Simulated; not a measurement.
# CrBr3Cs, PBE: a self-consistent calculation at fixed positions

Program: an electronic-structure code (development build), plane waves with its own PAW datasets. The cell is a known structure type with other elements put in, at an estimated volume. It was generated, and needn't be a real material.

## Input

Lengths are in Å, energies in eV and positions fractional. Keys for the starting density, mixing and convergence are left out.

```yaml
crystal:
  lattice:
    - [5.50697365, 0.0, 0.0]
    - [0.0, 5.50697365, 0.0]
    - [0.0, 0.0, 5.50697365]
  atoms:
    - { symbol: Cr, position: [0.0, 0.0, 0.0], spin: 4.0 }
    - { symbol: Br, position: [0.5, 0.0, 0.0] }
    - { symbol: Br, position: [0.0, 0.5, 0.0] }
    - { symbol: Br, position: [0.0, 0.0, 0.5] }
    - { symbol: Cs, position: [0.5, 0.5, 0.5] }
kpoints:
  mp_grid: { grid: [3, 3, 3], shift: [0.5, 0.5, 0.5] }
magnetization:
  spin_polarized: true
scf:
  occupations: { method: fermi_dirac }
hamiltonian:
  pseudopotentials: { kind: paw }
  xc: pbe
basis:
  ecutwfc: 420
```

## Result

- Free energy: -17403.5379 eV per cell, -3480.7076 eV per atom (its zero depends on the PAW datasets)
- Energy extrapolated to zero smearing: -17403.5039 eV per cell
- Valence electrons: 44
- k-points at the start of the run: 4
- Spin: collinear
- Total spin moment of the cell: about 4.0 μB

Electrons near each atom are the smooth valence density's integral over a sphere (radii in Å: Cr 1.40, Br 1.40, Cs 1.40). The spheres may overlap, only waves up to 11 Å⁻¹ are summed, and the values aren't ionic charges. The spin moments are the program's own, from other spheres that don't overlap.

| Atom | Electrons | Spin moment, μB |
|---|---|---|
| Cr 1 | 12.73 | 3.68 |
| Br 2 | 6.08 | -0.01 |
| Br 3 | 6.08 | -0.01 |
| Br 4 | 6.08 | -0.01 |
| Cs 5 | 6.68 | 0.00 |

Long-wave Fourier components of the smooth valence density, as its integral over the cell times exp(-iG·r), in electrons:

| h k l | d, Å | Re | Im |
|---|---|---|---|
| 0 0 1 | 5.507 | 11.2 | 0.00 |
| 0 1 0 | 5.507 | 11.2 | 0.00 |
| 1 0 0 | 5.507 | 11.2 | 0.00 |
| 0 1 1 | 3.894 | 10.9 | 0.00 |
| 0 1 -1 | 3.894 | 10.9 | 0.00 |
| 1 0 1 | 3.894 | 10.9 | 0.00 |
| 1 0 -1 | 3.894 | 10.9 | 0.00 |
| 1 1 0 | 3.894 | 10.9 | 0.00 |
| 1 -1 0 | 3.894 | 10.9 | 0.00 |
| 1 1 1 | 3.179 | -3.22 | 0.00 |
| 1 1 -1 | 3.179 | -3.22 | 0.00 |
| 1 -1 1 | 3.179 | -3.22 | 0.00 |
| 1 -1 -1 | 3.179 | -3.22 | 0.00 |
| 0 0 2 | 2.753 | 18.5 | 0.00 |

This state isn't known to be the ground state.
